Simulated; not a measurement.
# Ga2Pr6, PBE: a self-consistent calculation at fixed positions

Program: an electronic-structure code (development build), plane waves with its own PAW datasets. The cell is strained, with displaced atoms. It was generated, and needn't be a real material.

## Input

Lengths are in Å, energies in eV and positions fractional. Keys for the starting density, mixing and convergence are left out.

```yaml
crystal:
  lattice:
    - [10.758314, -0.067418, -0.353598]
    - [-0.033709, 5.596539, -0.1107]
    - [-0.176799, -0.1107, 5.509284]
  atoms:
    - { symbol: Ga, position: [0.026396, 0.979235, 0.00464] }
    - { symbol: Ga, position: [0.483365, 0.043104, 0.011624] }
    - { symbol: Pr, position: [0.973265, 0.589009, 0.471435] }
    - { symbol: Pr, position: [0.53505, 0.47777, 0.445157] }
    - { symbol: Pr, position: [0.291227, 0.932187, 0.538254] }
    - { symbol: Pr, position: [0.767755, 0.992782, 0.463968] }
    - { symbol: Pr, position: [0.251579, 0.454143, 0.07063] }
    - { symbol: Pr, position: [0.738428, 0.507508, 0.953873] }
kpoints:
  mp_grid: { grid: [2, 3, 4], shift: [0.0, 0.5, 0.0] }
magnetization:
  spin_polarized: false
scf:
  occupations: { method: fermi_dirac }
  lower_state_search: "off"
hamiltonian:
  pseudopotentials: { kind: paw }
  xc: pbe
basis:
  ecutwfc: 420
```

## Result

- Free energy: -49167.3146 eV per cell, -6145.9143 eV per atom (its zero depends on the PAW datasets)
- Energy extrapolated to zero smearing: -49165.7720 eV per cell
- Valence electrons: 104
- k-points at the start of the run: 14
- Spin: not polarised

Electrons near each atom are the smooth valence density's integral over a sphere (radii in Å: Ga 1.40, Pr 1.40). The spheres may overlap, only waves up to 11 Å⁻¹ are summed, and the values aren't ionic charges.

| Atom | Electrons |
|---|---|
| Ga 1 | 11.62 |
| Ga 2 | 11.69 |
| Pr 3 | 10.38 |
| Pr 4 | 10.39 |
| Pr 5 | 10.34 |
| Pr 6 | 10.38 |
| Pr 7 | 10.33 |
| Pr 8 | 10.38 |

Long-wave Fourier components of the smooth valence density, as its integral over the cell times exp(-iG·r), in electrons:

| h k l | d, Å | Re | Im |
|---|---|---|---|
| 1 0 0 | 10.741 | -2.73 | 1.58 |
| 0 1 0 | 5.593 | 4.03 | 4.50 |
| 0 0 1 | 5.497 | 3.36 | -7.52 |
| 2 0 0 | 5.370 | 2.96 | 3.45 |
| 1 0 -1 | 5.028 | 1.62 | -7.26 |
| 1 -1 0 | 4.990 | 1.55 | -15.2 |
| 1 1 0 | 4.932 | 0.65 | 4.01 |
| 1 0 1 | 4.769 | -1.53 | -5.18 |
| 0 1 -1 | 4.002 | 7.16 | -13.2 |
| 2 0 -1 | 3.973 | 6.72 | -3.51 |
| 2 -1 0 | 3.901 | 10.6 | 5.70 |
| 2 1 0 | 3.846 | 5.81 | 5.80 |
| 0 1 1 | 3.843 | 4.50 | -5.73 |
| 1 1 -1 | 3.797 | -12.3 | -1.94 |

This state isn't known to be the ground state.
